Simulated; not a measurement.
# Rb2TiBaF6, PBE: a self-consistent calculation at fixed positions

Program: an electronic-structure code (development build), plane waves with its own PAW datasets. The cell is a known structure type with other elements put in, then strained and with its atoms displaced. It was generated, and needn't be a real material.

## Input

Lengths are in Å, energies in eV and positions fractional. Keys for the starting density, mixing and convergence are left out.

```yaml
crystal:
  lattice:
    - [0.011464, 4.557265, 4.384789]
    - [4.551493, 0.029015, 4.367238]
    - [4.557883, 4.546105, 0.022625]
  atoms:
    - { symbol: Rb, position: [0.23848, 0.244623, 0.247268] }
    - { symbol: Rb, position: [0.751845, 0.755532, 0.749846] }
    - { symbol: Ti, position: [0.008088, 0.995564, 0.002276] }
    - { symbol: Ba, position: [0.492235, 0.521232, 0.478798] }
    - { symbol: F, position: [0.789125, 0.221368, 0.193183] }
    - { symbol: F, position: [0.207329, 0.782262, 0.232141] }
    - { symbol: F, position: [0.21895, 0.793701, 0.756658] }
    - { symbol: F, position: [0.786116, 0.219261, 0.793882] }
    - { symbol: F, position: [0.193752, 0.21829, 0.781603] }
    - { symbol: F, position: [0.790513, 0.760322, 0.218088] }
kpoints:
  mp_grid: { grid: [4, 4, 4], shift: [0.0, 0.5, 0.0] }
magnetization:
  spin_polarized: false
scf:
  occupations: { method: fermi_dirac }
  lower_state_search: "off"
hamiltonian:
  pseudopotentials: { kind: paw }
  xc: pbe
basis:
  ecutwfc: 420
```

## Result

- Free energy: -19845.9423 eV per cell, -1984.5942 eV per atom (its zero depends on the PAW datasets)
- Energy extrapolated to zero smearing: -19845.7933 eV per cell
- Valence electrons: 82
- k-points at the start of the run: 32
- Spin: not polarised

Electrons near each atom are the smooth valence density's integral over a sphere (radii in Å: Rb 1.40, Ti 1.40, Ba 1.40, F 0.96). The spheres may overlap, only waves up to 11 Å⁻¹ are summed, and the values aren't ionic charges.

| Atom | Electrons |
|---|---|
| Rb 1 | 7.46 |
| Rb 2 | 7.46 |
| Ti 3 | 12.22 |
| Ba 4 | 7.49 |
| F 5 | 6.74 |
| F 6 | 6.75 |
| F 7 | 6.72 |
| F 8 | 6.72 |
| F 9 | 6.78 |
| F 10 | 6.75 |

Long-wave Fourier components of the smooth valence density, as its integral over the cell times exp(-iG·r), in electrons:

| h k l | d, Å | Re | Im |
|---|---|---|---|
| 1 1 1 | 5.199 | 10.9 | -0.30 |
| 1 0 0 | 5.182 | 13.6 | -0.58 |
| 0 0 1 | 5.163 | 10.9 | -0.77 |
| 0 1 0 | 5.154 | 10.9 | 1.09 |
| 0 1 1 | 4.549 | 16.9 | -1.50 |
| 1 0 1 | 4.537 | 16.7 | 3.05 |
| 1 1 0 | 4.365 | 16.9 | -3.10 |
| 1 1 2 | 3.219 | 11.4 | 1.11 |
| 1 -1 0 | 3.206 | 11.1 | -0.31 |
| 2 1 1 | 3.160 | 11.8 | -0.17 |
| 1 2 1 | 3.151 | 10.7 | -3.18 |
| 1 0 -1 | 3.148 | 11.3 | 2.16 |
| 0 1 -1 | 3.131 | 9.91 | -4.57 |
| 1 2 2 | 2.738 | 2.93 | -1.51 |

This state isn't known to be the ground state.
